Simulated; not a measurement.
# Cs4Ag2As2, r2SCAN: a self-consistent calculation at fixed positions

Program: an electronic-structure code (development build), plane waves with its own PAW datasets. The cell is a known structure type with other elements put in, then strained and with its atoms displaced. It was generated, and needn't be a real material.

## Input

Lengths are in Å, energies in eV and positions fractional. Keys for the starting density, mixing and convergence are left out.

```yaml
crystal:
  lattice:
    - [5.099098, 3.803279, -0.197595]
    - [5.493437, -4.302178, -0.086357]
    - [0.170598, 0.084552, -6.330411]
  atoms:
    - { symbol: Cs, position: [0.680538, 0.92204, 0.75598] }
    - { symbol: Cs, position: [0.301336, 0.063826, 0.224264] }
    - { symbol: Cs, position: [0.968942, 0.686874, 0.240666] }
    - { symbol: Cs, position: [0.999061, 0.325845, 0.739764] }
    - { symbol: Ag, position: [0.504248, 0.496594, 0.980031] }
    - { symbol: Ag, position: [0.52058, 0.477094, 0.486045] }
    - { symbol: As, position: [0.200481, 0.772778, 0.746828] }
    - { symbol: As, position: [0.743112, 0.216144, 0.241582] }
kpoints:
  mp_grid: { grid: [3, 3, 3], shift: [0.5, 0.0, 0.5] }
magnetization:
  spin_polarized: false
scf:
  occupations: { method: fermi_dirac }
  lower_state_search: "off"
hamiltonian:
  pseudopotentials: { kind: paw }
  xc: r2scan
basis:
  ecutwfc: 500
```

## Result

- Free energy: -47683.3353 eV per cell, -5960.4169 eV per atom (its zero depends on the PAW datasets)
- Energy extrapolated to zero smearing: -47683.3347 eV per cell
- Valence electrons: 104
- k-points at the start of the run: 14
- Spin: not polarised

Electrons near each atom are the smooth valence density's integral over a sphere (radii in Å: Cs 1.40, Ag 1.40, As 1.40). The spheres may overlap, only waves up to 11 Å⁻¹ are summed, and the values aren't ionic charges.

| Atom | Electrons |
|---|---|
| Cs 1 | 6.72 |
| Cs 2 | 6.72 |
| Cs 3 | 6.71 |
| Cs 4 | 6.71 |
| Ag 5 | 18.00 |
| Ag 6 | 18.03 |
| As 7 | 13.98 |
| As 8 | 14.09 |

Long-wave Fourier components of the smooth valence density, as its integral over the cell times exp(-iG·r), in electrons:

| h k l | d, Å | Re | Im |
|---|---|---|---|
| 0 1 0 | 6.733 | -23.0 | -1.88 |
| 0 0 1 | 6.321 | 1.68 | 0.78 |
| 1 0 0 | 6.131 | -22.2 | 4.31 |
| 1 1 0 | 5.272 | 44.0 | 4.41 |
| 0 1 1 | 4.631 | -19.0 | -0.65 |
| 0 1 -1 | 4.586 | 21.0 | 3.38 |
| 1 0 1 | 4.529 | 15.4 | 2.03 |
| 1 0 -1 | 4.283 | -16.4 | -4.46 |
| 1 1 1 | 4.164 | 2.51 | 0.46 |
| 1 -1 0 | 4.038 | 4.12 | -8.51 |
| 1 1 -1 | 3.942 | -3.03 | -0.73 |
| 1 -1 1 | 3.451 | -7.99 | 2.77 |
| 0 2 0 | 3.366 | 6.32 | 3.79 |
| 1 -1 -1 | 3.356 | 7.84 | 1.91 |

This state isn't known to be the ground state.
